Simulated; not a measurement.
# Si2SIr2, PBE with spin-orbit coupling: a self-consistent calculation at fixed positions

Program: an electronic-structure code (development build), plane waves with its own PAW datasets. The cell is a known structure type with other elements put in, then strained and with its atoms displaced. It was generated, and needn't be a real material.

## Input

Lengths are in Å, energies in eV and positions fractional. Keys for the starting density, mixing and convergence are left out.

```yaml
crystal:
  lattice:
    - [1.819166, 3.019505, -0.065826]
    - [-1.800623, 3.008799, -0.111376]
    - [0.079381, -0.178294, 6.19644]
  atoms:
    - { symbol: Si, position: [0.311941, 0.32731, 0.274176] }
    - { symbol: Si, position: [0.674411, 0.646748, 0.718873] }
    - { symbol: S, position: [0.980974, 0.005758, 0.00447] }
    - { symbol: Ir, position: [0.325214, 0.314327, 0.633238], spin: 1, spin_axis: [0.0128, -0.02876, 0.9995] }
    - { symbol: Ir, position: [0.696585, 0.675254, 0.371079], spin: 1, spin_axis: [0.0128, -0.02876, 0.9995] }
kpoints:
  mp_grid: { grid: [6, 6, 3], shift: [0.5, 0.5, 0.0] }
magnetization:
  noncollinear: true
  spin_orbit: true
scf:
  occupations: { method: fermi_dirac }
hamiltonian:
  pseudopotentials: { kind: paw_fr }
  xc: pbe
basis:
  ecutwfc: 420
```

## Result

- Free energy: -26102.8550 eV per cell, -5220.5710 eV per atom (its zero depends on the PAW datasets)
- Energy extrapolated to zero smearing: -26102.8178 eV per cell
- Valence electrons: 48
- k-points at the start of the run: 108
- Spin: spinor wavefunctions, with every site's spin moment under 0.01 μB

Electrons near each atom are the smooth valence density's integral over a sphere (radii in Å: Si 1.40, S 1.32, Ir 1.40). The spheres may overlap, only waves up to 11 Å⁻¹ are summed, and the values aren't ionic charges.

| Atom | Electrons |
|---|---|
| Si 1 | 5.35 |
| Si 2 | 5.48 |
| S 3 | 5.26 |
| Ir 4 | 17.12 |
| Ir 5 | 17.13 |

Long-wave Fourier components of the smooth valence density, as its integral over the cell times exp(-iG·r), in electrons:

| h k l | d, Å | Re | Im |
|---|---|---|---|
| 0 0 1 | 6.187 | -16.3 | 0.12 |
| 1 0 0 | 3.111 | -6.39 | 0.85 |
| 0 0 2 | 3.094 | -1.17 | -0.20 |
| 0 1 0 | 3.092 | -7.30 | -0.48 |
| 1 1 0 | 3.010 | -12.0 | 0.54 |
| 0 1 -1 | 2.825 | -3.03 | -0.24 |
| 1 0 -1 | 2.789 | -3.58 | 0.79 |
| 1 1 -1 | 2.771 | 19.5 | -0.31 |
| 1 0 1 | 2.771 | 18.2 | -1.34 |
| 0 1 1 | 2.710 | 18.2 | 0.05 |
| 1 1 1 | 2.647 | 1.78 | 0.41 |
| 0 1 -2 | 2.246 | 14.2 | 0.79 |
| 1 1 -2 | 2.223 | -7.64 | 0.33 |
| 1 0 -2 | 2.203 | 13.7 | -0.33 |

This state isn't known to be the ground state.
